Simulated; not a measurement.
# O8Fe4W2, a composed functional: a self-consistent calculation at fixed positions

Program: an electronic-structure code (development build), plane waves with its own PAW datasets. The cell is a known structure type with other elements put in, at an estimated volume. It was generated, and needn't be a real material.

## Input

Lengths are in Å, energies in eV and positions fractional. Keys for the starting density, mixing and convergence are left out.

```yaml
crystal:
  lattice:
    - [0.0, 4.34849291, 4.34849291]
    - [4.34849291, 0.0, 4.34849291]
    - [4.34849291, 4.34849291, 0.0]
  atoms:
    - { symbol: O, position: [0.2639, 0.2639, 0.2639] }
    - { symbol: O, position: [0.2917, 0.7361, 0.7361] }
    - { symbol: O, position: [0.2639, 0.2639, 0.7083] }
    - { symbol: O, position: [0.7361, 0.2917, 0.7361] }
    - { symbol: O, position: [0.7083, 0.2639, 0.2639] }
    - { symbol: O, position: [0.7361, 0.7361, 0.7361] }
    - { symbol: O, position: [0.2639, 0.7083, 0.2639] }
    - { symbol: O, position: [0.7361, 0.7361, 0.2917] }
    - { symbol: Fe, position: [0.5, 0.5, 0.5] }
    - { symbol: Fe, position: [0.0, 0.5, 0.5] }
    - { symbol: Fe, position: [0.5, 0.5, 0.0] }
    - { symbol: Fe, position: [0.5, 0.0, 0.5] }
    - { symbol: W, position: [0.125, 0.125, 0.125] }
    - { symbol: W, position: [0.875, 0.875, 0.875] }
kpoints:
  mp_grid: { grid: [4, 4, 4], shift: [0.0, 0.0, 0.0] }
magnetization:
  spin_polarized: false
scf:
  occupations: { method: fermi_dirac }
  lower_state_search: "off"
hamiltonian:
  pseudopotentials: { kind: paw }
  xc: { exchange: rpw86, correlation: vwn5 }
basis:
  ecutwfc: 420
```

## Result

- Free energy: -43869.4918 eV per cell, -3133.5351 eV per atom (its zero depends on the PAW datasets)
- Energy extrapolated to zero smearing: -43869.1718 eV per cell
- Valence electrons: 140
- k-points at the start of the run: 8
- Spin: not polarised

Electrons near each atom are the smooth valence density's integral over a sphere (radii in Å: O 0.95, Fe 1.40, W 1.40). The spheres may overlap, only waves up to 11 Å⁻¹ are summed, and the values aren't ionic charges.

| Atom | Electrons |
|---|---|
| O 1 | 5.70 |
| O 2 | 5.70 |
| O 3 | 5.70 |
| O 4 | 5.70 |
| O 5 | 5.70 |
| O 6 | 5.70 |
| O 7 | 5.70 |
| O 8 | 5.70 |
| Fe 9 | 15.89 |
| Fe 10 | 15.89 |
| Fe 11 | 15.89 |
| Fe 12 | 15.89 |
| W 13 | 12.27 |
| W 14 | 12.27 |

Long-wave Fourier components of the smooth valence density, as its integral over the cell times exp(-iG·r), in electrons:

| h k l | d, Å | Re | Im |
|---|---|---|---|
| 0 0 1 | 5.021 | -18.5 | 0.00 |
| 0 1 0 | 5.021 | -18.5 | 0.00 |
| 1 0 0 | 5.021 | -18.5 | 0.00 |
| 1 1 1 | 5.021 | 18.5 | 0.00 |
| 0 1 -1 | 3.075 | 15.9 | 0.00 |
| 1 0 -1 | 3.075 | 15.9 | 0.00 |
| 1 1 2 | 3.075 | -15.9 | 0.00 |
| 1 2 1 | 3.075 | -15.9 | 0.00 |
| 1 -1 0 | 3.075 | 15.9 | 0.00 |
| 2 1 1 | 3.075 | -15.9 | 0.00 |
| 0 1 2 | 2.622 | -28.5 | 0.00 |
| 0 2 1 | 2.622 | -28.5 | 0.00 |
| 1 0 2 | 2.622 | -28.5 | 0.00 |
| 1 2 2 | 2.622 | -28.5 | 0.00 |

This state isn't known to be the ground state.
